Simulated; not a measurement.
# NRe, PBE: a self-consistent calculation at fixed positions

Program: an electronic-structure code (development build), plane waves with its own PAW datasets. The system is an isolated atom, molecule or cluster in a periodic box.

## Input

Lengths are in Å, energies in eV and positions fractional. Keys for the starting density, mixing and convergence are left out.

```yaml
crystal:
  lattice:
    - [10.231149, 0.0, 0.0]
    - [0.0, 11.318231, 0.0]
    - [0.0, 0.0, 7.632274]
  atoms:
    - { symbol: "N", position: [0.667672, 0.56467, 0.791339] }
    - { symbol: Re, position: [0.527337, 0.395447, 0.829384] }
kpoints:
  mp_grid: { grid: [1, 1, 1], shift: [0.0, 0.0, 0.0] }
magnetization:
  spin_polarized: false
scf:
  occupations: { method: fermi_dirac }
  lower_state_search: "off"
hamiltonian:
  pseudopotentials: { kind: paw }
  xc: pbe
basis:
  ecutwfc: 420
```

## Result

- Free energy: -11238.6175 eV per cell, -5619.3088 eV per atom (its zero depends on the PAW datasets)
- Energy extrapolated to zero smearing: -11238.4507 eV per cell
- Valence electrons: 20
- k-points at the start of the run: 1
- Spin: not polarised

Electrons near each atom are the smooth valence density's integral over a sphere (radii in Å: N 1.02, Re 1.40). The spheres may overlap, only waves up to 11 Å⁻¹ are summed, and the values aren't ionic charges.

| Atom | Electrons |
|---|---|
| N 1 | 4.12 |
| Re 2 | 12.87 |

Long-wave Fourier components of the smooth valence density, as its integral over the cell times exp(-iG·r), in electrons:

| h k l | d, Å | Re | Im |
|---|---|---|---|
| 0 1 0 | 11.318 | -15.8 | -6.56 |
| 1 0 0 | 10.231 | -16.2 | 6.77 |
| 0 0 1 | 7.632 | 7.53 | 16.2 |
| 1 1 0 | 7.590 | 12.4 | 1.32 |
| 1 -1 0 | 7.590 | 12.7 | -12.6 |
| 0 1 1 | 6.328 | -0.92 | -16.1 |
| 0 1 -1 | 6.328 | -10.9 | 9.77 |
| 1 0 1 | 6.118 | -12.2 | -10.9 |
| 1 0 -1 | 6.118 | -0.67 | 15.1 |
| 0 2 0 | 5.659 | 6.37 | 8.59 |
| 1 1 1 | 5.382 | 4.66 | 11.3 |
| 1 1 -1 | 5.382 | 5.82 | -8.42 |
| 1 -1 1 | 5.382 | 15.0 | 5.62 |
| 1 -1 -1 | 5.382 | -5.53 | -15.3 |

This state isn't known to be the ground state.
